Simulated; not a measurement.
# NiFe, PBE: a self-consistent calculation at fixed positions

Program: an electronic-structure code (development build), plane waves with its own PAW datasets. The cell is a known structure type with other elements put in, at an estimated volume. It was generated, and needn't be a real material.

## Input

Lengths are in Å, energies in eV and positions fractional. Keys for the starting density, mixing and convergence are left out.

```yaml
crystal:
  lattice:
    - [3.6126337, 1.80631685, 1.80631685]
    - [1.80631685, 3.6126337, 1.80631685]
    - [1.80631685, 1.80631685, 3.6126337]
  atoms:
    - { symbol: Ni, position: [0.0, 0.0, 0.0], spin: 1.48, spin_axis: [0.47907, 0.27194, -0.83459] }
    - { symbol: Fe, position: [0.5, 0.5, 0.5], spin: 2.95, spin_axis: [-0.84998, -0.52345, -0.05937] }
kpoints:
  mp_grid: { grid: [8, 8, 8], shift: [0.0, 0.0, 0.0] }
magnetization:
  noncollinear: true
  spin_orbit: false
scf:
  occupations: { method: fermi_dirac }
hamiltonian:
  pseudopotentials: { kind: paw }
  xc: pbe
basis:
  ecutwfc: 420
```

## Result

The moments were held by a constraint that the input above leaves out: spin_locking {"lock_directions": true}.

- Free energy: -10320.0780 eV per cell, -5160.0390 eV per atom (its zero depends on the PAW datasets)
- Energy extrapolated to zero smearing: -10320.0265 eV per cell
- Valence electrons: 34
- k-points at the start of the run: 65
- Spin: spinor wavefunctions
- Total spin moment of the cell: about (-2.3, -1.4, -0.2) μB

Electrons near each atom are the smooth valence density's integral over a sphere (radii in Å: Ni 1.38, Fe 1.40). The spheres may overlap, only waves up to 11 Å⁻¹ are summed, and the values aren't ionic charges. The spin moments are the program's own, under a smooth weight round each atom that overlaps its neighbours', so an atom can show some of a neighbour's spin and they needn't add up to the total.

| Atom | Electrons | Spin moment (x, y, z), μB |
|---|---|---|
| Ni 1 | 17.89 | -0.04, -0.02, 0.00 |
| Fe 2 | 15.86 | -2.21, -1.36, -0.15 |

Long-wave Fourier components of the smooth valence density, as its integral over the cell times exp(-iG·r), in electrons:

| h k l | d, Å | Re | Im |
|---|---|---|---|
| 1 1 1 | 4.171 | 2.16 | 0.00 |
| 1 0 0 | 2.179 | 2.15 | 0.00 |
| 0 0 1 | 2.179 | 2.15 | 0.00 |
| 0 1 0 | 2.179 | 2.15 | 0.00 |
| 0 1 1 | 2.086 | 19.5 | 0.00 |
| 2 2 2 | 2.086 | 19.5 | 0.00 |
| 1 0 1 | 2.086 | 19.5 | 0.00 |
| 1 1 0 | 2.086 | 19.5 | 0.00 |
| 1 1 2 | 1.806 | 17.1 | 0.00 |
| 1 2 1 | 1.806 | 17.1 | 0.00 |
| 2 1 1 | 1.806 | 17.1 | 0.00 |
| 1 2 2 | 1.658 | 1.93 | 0.00 |
| 2 1 2 | 1.658 | 1.93 | 0.00 |
| 2 2 1 | 1.658 | 1.93 | 0.00 |
